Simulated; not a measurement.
# Ba2Ge4, PBE: a self-consistent calculation at fixed positions

Program: an electronic-structure code (development build), plane waves with its own PAW datasets. The cell is strained, with displaced atoms. It was generated, and needn't be a real material.

## Input

Lengths are in Å, energies in eV and positions fractional. Keys for the starting density, mixing and convergence are left out.

```yaml
crystal:
  lattice:
    - [0.004127, 4.814196, -0.002258]
    - [4.815789, 0.004127, 0.019919]
    - [2.379104, 2.412659, -7.438126]
  atoms:
    - { symbol: Ba, position: [0.023619, 0.003677, 0.00489] }
    - { symbol: Ba, position: [0.743481, 0.234966, 0.501029] }
    - { symbol: Ge, position: [0.442059, 0.386796, 0.202917] }
    - { symbol: Ge, position: [0.188832, 0.659128, 0.635609] }
    - { symbol: Ge, position: [0.350236, 0.873827, 0.318574] }
    - { symbol: Ge, position: [0.55039, 0.592845, 0.849972] }
kpoints:
  mp_grid: { grid: [4, 4, 3], shift: [0.5, 0.0, 0.0] }
magnetization:
  spin_polarized: false
scf:
  occupations: { method: fermi_dirac }
  lower_state_search: "off"
hamiltonian:
  pseudopotentials: { kind: paw }
  xc: pbe
basis:
  ecutwfc: 420
```

## Result

- Free energy: -29081.4662 eV per cell, -4846.9110 eV per atom (its zero depends on the PAW datasets)
- Energy extrapolated to zero smearing: -29081.4232 eV per cell
- Valence electrons: 76
- k-points at the start of the run: 24
- Spin: not polarised

Electrons near each atom are the smooth valence density's integral over a sphere (radii in Å: Ba 1.40, Ge 1.40). The spheres may overlap, only waves up to 11 Å⁻¹ are summed, and the values aren't ionic charges.

| Atom | Electrons |
|---|---|
| Ba 1 | 7.39 |
| Ba 2 | 7.40 |
| Ge 3 | 12.95 |
| Ge 4 | 12.85 |
| Ge 5 | 13.07 |
| Ge 6 | 12.77 |

Long-wave Fourier components of the smooth valence density, as its integral over the cell times exp(-iG·r), in electrons:

| h k l | d, Å | Re | Im |
|---|---|---|---|
| 0 0 1 | 7.447 | -2.58 | -4.12 |
| 0 1 0 | 4.593 | -10.2 | 10.8 |
| 1 0 1 | 4.582 | -11.0 | 16.0 |
| 1 0 0 | 4.580 | -18.9 | -15.7 |
| 0 1 1 | 4.571 | -14.5 | -14.4 |
| 0 0 2 | 3.723 | -11.4 | 1.39 |
| 0 1 -1 | 3.471 | 8.11 | 7.20 |
| 1 0 2 | 3.458 | 10.3 | -0.37 |
| 1 0 -1 | 3.454 | 2.29 | -3.84 |
| 0 1 2 | 3.442 | 3.58 | 0.58 |
| 1 1 1 | 3.408 | 0.11 | -1.36 |
| 1 -1 0 | 3.402 | -0.77 | -0.72 |
| 1 1 0 | 3.105 | 25.2 | -0.86 |
| 1 -1 1 | 3.102 | 17.8 | -0.44 |

This state isn't known to be the ground state.
